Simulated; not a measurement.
# Gd4Si4, PBE: a self-consistent calculation at fixed positions

Program: an electronic-structure code (development build), plane waves with its own PAW datasets. The cell is strained, with displaced atoms. It was generated, and needn't be a real material.

## Input

Lengths are in Å, energies in eV and positions fractional. Keys for the starting density, mixing and convergence are left out.

```yaml
crystal:
  lattice:
    - [7.910983, 0.183499, 0.046382]
    - [0.088792, 3.973889, -0.060173]
    - [0.033468, -0.08973, 5.844804]
  atoms:
    - { symbol: Gd, position: [0.188967, 0.304364, 0.361249] }
    - { symbol: Gd, position: [0.307174, 0.772656, 0.904201] }
    - { symbol: Gd, position: [0.660693, 0.280808, 0.096931] }
    - { symbol: Gd, position: [0.836687, 0.754131, 0.621198] }
    - { symbol: Si, position: [0.539656, 0.241034, 0.601457] }
    - { symbol: Si, position: [0.959535, 0.751476, 0.129169] }
    - { symbol: Si, position: [0.028052, 0.275585, 0.858839] }
    - { symbol: Si, position: [0.445586, 0.758413, 0.377828] }
kpoints:
  mp_grid: { grid: [3, 5, 3], shift: [0.0, 0.0, 0.0] }
magnetization:
  spin_polarized: false
scf:
  occupations: { method: fermi_dirac }
  lower_state_search: "off"
hamiltonian:
  pseudopotentials: { kind: paw }
  xc: pbe
basis:
  ecutwfc: 420
```

## Result

- Free energy: -39849.4833 eV per cell, -4981.1854 eV per atom (its zero depends on the PAW datasets)
- Energy extrapolated to zero smearing: -39847.8422 eV per cell
- Valence electrons: 88
- k-points at the start of the run: 23
- Spin: not polarised

Electrons near each atom are the smooth valence density's integral over a sphere (radii in Å: Gd 1.40, Si 1.40). The spheres may overlap, only waves up to 11 Å⁻¹ are summed, and the values aren't ionic charges.

| Atom | Electrons |
|---|---|
| Gd 1 | 15.93 |
| Gd 2 | 15.88 |
| Gd 3 | 15.85 |
| Gd 4 | 15.89 |
| Si 5 | 3.34 |
| Si 6 | 3.34 |
| Si 7 | 3.39 |
| Si 8 | 3.44 |

Long-wave Fourier components of the smooth valence density, as its integral over the cell times exp(-iG·r), in electrons:

| h k l | d, Å | Re | Im |
|---|---|---|---|
| 1 0 0 | 7.904 | 0.30 | -2.70 |
| 0 0 1 | 5.842 | 3.62 | -1.40 |
| 1 0 1 | 4.727 | -16.3 | 1.71 |
| 1 0 -1 | 4.670 | -7.89 | -3.97 |
| 0 1 0 | 3.969 | -4.72 | 0.87 |
| 2 0 0 | 3.952 | -23.6 | -0.04 |
| 1 1 0 | 3.614 | -0.51 | 4.69 |
| 1 -1 0 | 3.484 | -1.76 | -3.58 |
| 0 1 -1 | 3.332 | 26.3 | -6.14 |
| 2 0 1 | 3.293 | -23.3 | -3.67 |
| 2 0 -1 | 3.255 | 19.0 | -5.08 |
| 0 1 1 | 3.237 | -22.9 | 4.07 |
| 1 1 -1 | 3.105 | 27.7 | -6.44 |
| 1 1 1 | 3.043 | 29.3 | -3.63 |

This state isn't known to be the ground state.
